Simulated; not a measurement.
# Pt4Zr4Ge4, r2SCAN +U: a self-consistent calculation at fixed positions

Program: an electronic-structure code (development build), plane waves with its own PAW datasets. The cell is strained, with displaced atoms. It was generated, and needn't be a real material.

## Input

Lengths are in Å, energies in eV and positions fractional. Keys for the starting density, mixing and convergence are left out.

```yaml
crystal:
  lattice:
    - [6.619768, -0.133223, -0.071037]
    - [-0.07954, 4.086797, 0.017966]
    - [-0.081777, 0.034641, 7.164148]
  atoms:
    - { symbol: Pt, position: [0.136872, 0.251889, 0.015742] }
    - { symbol: Pt, position: [0.346943, 0.769588, 0.570986] }
    - { symbol: Pt, position: [0.669491, 0.258554, 0.454078] }
    - { symbol: Pt, position: [0.856544, 0.74921, 0.927022] }
    - { symbol: Zr, position: [0.015133, 0.259665, 0.692521] }
    - { symbol: Zr, position: [0.463512, 0.771587, 0.137257] }
    - { symbol: Zr, position: [0.549076, 0.247603, 0.789301] }
    - { symbol: Zr, position: [0.996375, 0.717017, 0.321242] }
    - { symbol: Ge, position: [0.290225, 0.268308, 0.371442] }
    - { symbol: Ge, position: [0.229765, 0.796989, 0.892116] }
    - { symbol: Ge, position: [0.749295, 0.228911, 0.075377] }
    - { symbol: Ge, position: [0.803047, 0.728517, 0.618666] }
kpoints:
  mp_grid: { grid: [3, 5, 3], shift: [0.0, 0.0, 0.0] }
magnetization:
  spin_polarized: false
scf:
  occupations: { method: tetrahedron }
  lower_state_search: "off"
hamiltonian:
  pseudopotentials: { kind: paw }
  xc: r2scan
  hubbard:
    projectors: all-electron-ortho-atomic
    sites: [{ species: Zr, l: d, u_eff: 7.24 }]
basis:
  ecutwfc: 500
```

## Result

- Free energy: -84115.0474 eV per cell, -7009.5873 eV per atom (its zero depends on the PAW datasets)
- Valence electrons: 176
- k-points at the start of the run: 23
- Spin: not polarised

Electrons near each atom are the smooth valence density's integral over a sphere (radii in Å: Pt 1.40, Zr 1.40, Ge 1.40). The spheres may overlap, only waves up to 11 Å⁻¹ are summed, and the values aren't ionic charges.

| Atom | Electrons |
|---|---|
| Pt 1 | 17.69 |
| Pt 2 | 17.34 |
| Pt 3 | 17.38 |
| Pt 4 | 17.70 |
| Zr 5 | 10.33 |
| Zr 6 | 10.13 |
| Zr 7 | 10.17 |
| Zr 8 | 9.93 |
| Ge 9 | 13.50 |
| Ge 10 | 14.27 |
| Ge 11 | 13.75 |
| Ge 12 | 14.12 |

Eigenvalues of the Hubbard occupation matrices (for one spin):

- Zr 5 4d: 0.16 0.23 0.31 0.37 0.41
- Zr 6 4d: 0.13 0.17 0.22 0.33 0.64
- Zr 7 4d: 0.12 0.18 0.33 0.35 0.46
- Zr 8 4d: 0.13 0.20 0.26 0.29 0.51

Long-wave Fourier components of the smooth valence density, as the integral over the cell of the density times exp(-iG·r), in electrons:

| h k l | d, Å | Re | Im |
|---|---|---|---|
| 0 0 1 | 7.163 | 4.68 | 12.2 |
| 1 0 0 | 6.615 | 6.67 | 1.14 |
| 1 0 -1 | 4.913 | 21.6 | -7.60 |
| 1 0 1 | 4.807 | 14.3 | 4.40 |
| 0 1 0 | 4.084 | 1.78 | -0.77 |
| 0 0 2 | 3.581 | 30.5 | 3.51 |
| 0 1 1 | 3.561 | -10.9 | 2.27 |
| 1 -1 0 | 3.538 | -8.63 | -9.54 |
| 0 1 -1 | 3.535 | 23.1 | -2.48 |
| 1 1 0 | 3.416 | 1.75 | 1.90 |
| 2 0 0 | 3.307 | -28.1 | 7.68 |
| 1 -1 -1 | 3.197 | 0.11 | 7.06 |
| 1 0 -2 | 3.179 | -11.6 | -2.44 |
| 1 -1 1 | 3.148 | 7.92 | 7.27 |

This state isn't known to be the ground state.
